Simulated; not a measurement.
# Ga4EuTm4Tl4, r2SCAN: a self-consistent calculation at fixed positions

Program: an electronic-structure code (development build), plane waves with its own PAW datasets. The cell is a stack of two films. It was generated, and needn't be a real material.

## Input

Lengths are in Å, energies in eV and positions fractional. Keys for the starting density, mixing and convergence are left out.

```yaml
crystal:
  lattice:
    - [5.798137, -0.026655, -0.003602]
    - [0.778778, 3.963421, 0.010457]
    - [-0.009016, 0.040038, 14.566112]
  atoms:
    - { symbol: Ga, position: [0.847649, 0.683851, 0.290762] }
    - { symbol: Ga, position: [0.663853, 0.225561, 0.138532] }
    - { symbol: Ga, position: [0.316301, 0.412816, 0.039586] }
    - { symbol: Ga, position: [0.874849, 0.653596, 0.102868] }
    - { symbol: Eu, position: [0.267411, 0.995017, 0.216181] }
    - { symbol: Tm, position: [0.479263, 0.426083, 0.394444] }
    - { symbol: Tm, position: [0.971916, 0.386037, 0.54968] }
    - { symbol: Tm, position: [0.445185, 0.397205, 0.734382] }
    - { symbol: Tm, position: [0.924413, 0.385453, 0.890081] }
    - { symbol: Tl, position: [0.005038, 0.875146, 0.408417] }
    - { symbol: Tl, position: [0.418098, 0.856162, 0.572184] }
    - { symbol: Tl, position: [0.971472, 0.919243, 0.731593] }
    - { symbol: Tl, position: [0.454428, 0.89296, 0.894327] }
kpoints:
  mp_grid: { grid: [3, 5, 2], shift: [0.0, 0.0, 0.0] }
magnetization:
  spin_polarized: false
scf:
  occupations: { method: fermi_dirac }
  lower_state_search: standard
hamiltonian:
  pseudopotentials: { kind: paw }
  xc: r2scan
basis:
  ecutwfc: 500
```

## Result

- Free energy: -121457.6380 eV per cell, -9342.8952 eV per atom (its zero depends on the PAW datasets)
- Energy extrapolated to zero smearing: -121456.9437 eV per cell
- Valence electrons: 213
- k-points at the start of the run: 16
- Spin: not polarised

Electrons near each atom are the smooth valence density's integral over a sphere (radii in Å: Ga 1.40, Eu 1.40, Tm 1.40, Tl 1.40). The spheres may overlap, only waves up to 11 Å⁻¹ are summed, and the values aren't ionic charges.

| Atom | Electrons |
|---|---|
| Ga 1 | 12.37 |
| Ga 2 | 12.21 |
| Ga 3 | 11.93 |
| Ga 4 | 12.12 |
| Eu 5 | 14.72 |
| Tm 6 | 20.85 |
| Tm 7 | 20.88 |
| Tm 8 | 20.87 |
| Tm 9 | 20.83 |
| Tl 10 | 11.76 |
| Tl 11 | 11.44 |
| Tl 12 | 11.42 |
| Tl 13 | 11.40 |

Long-wave Fourier components of the smooth valence density, as its integral over the cell times exp(-iG·r), in electrons:

| h k l | d, Å | Re | Im |
|---|---|---|---|
| 0 0 1 | 14.566 | -6.44 | -0.27 |
| 0 0 2 | 7.283 | -3.50 | 5.20 |
| 1 0 0 | 5.694 | 3.12 | -0.35 |
| 1 0 -1 | 5.308 | -6.92 | 5.07 |
| 1 0 1 | 5.300 | 4.69 | 7.21 |
| 0 0 3 | 4.855 | -14.1 | -9.03 |
| 1 0 -2 | 4.491 | 17.0 | 1.06 |
| 1 0 2 | 4.481 | 9.93 | -0.85 |
| 0 1 0 | 3.967 | -36.7 | -16.7 |
| 0 1 1 | 3.833 | 17.3 | -14.5 |
| 0 1 -1 | 3.822 | -12.9 | 3.65 |
| 1 0 -3 | 3.699 | -15.0 | -40.7 |
| 1 0 3 | 3.691 | -18.8 | 19.9 |
| 0 0 4 | 3.642 | -17.3 | -0.13 |

This state isn't known to be the ground state.
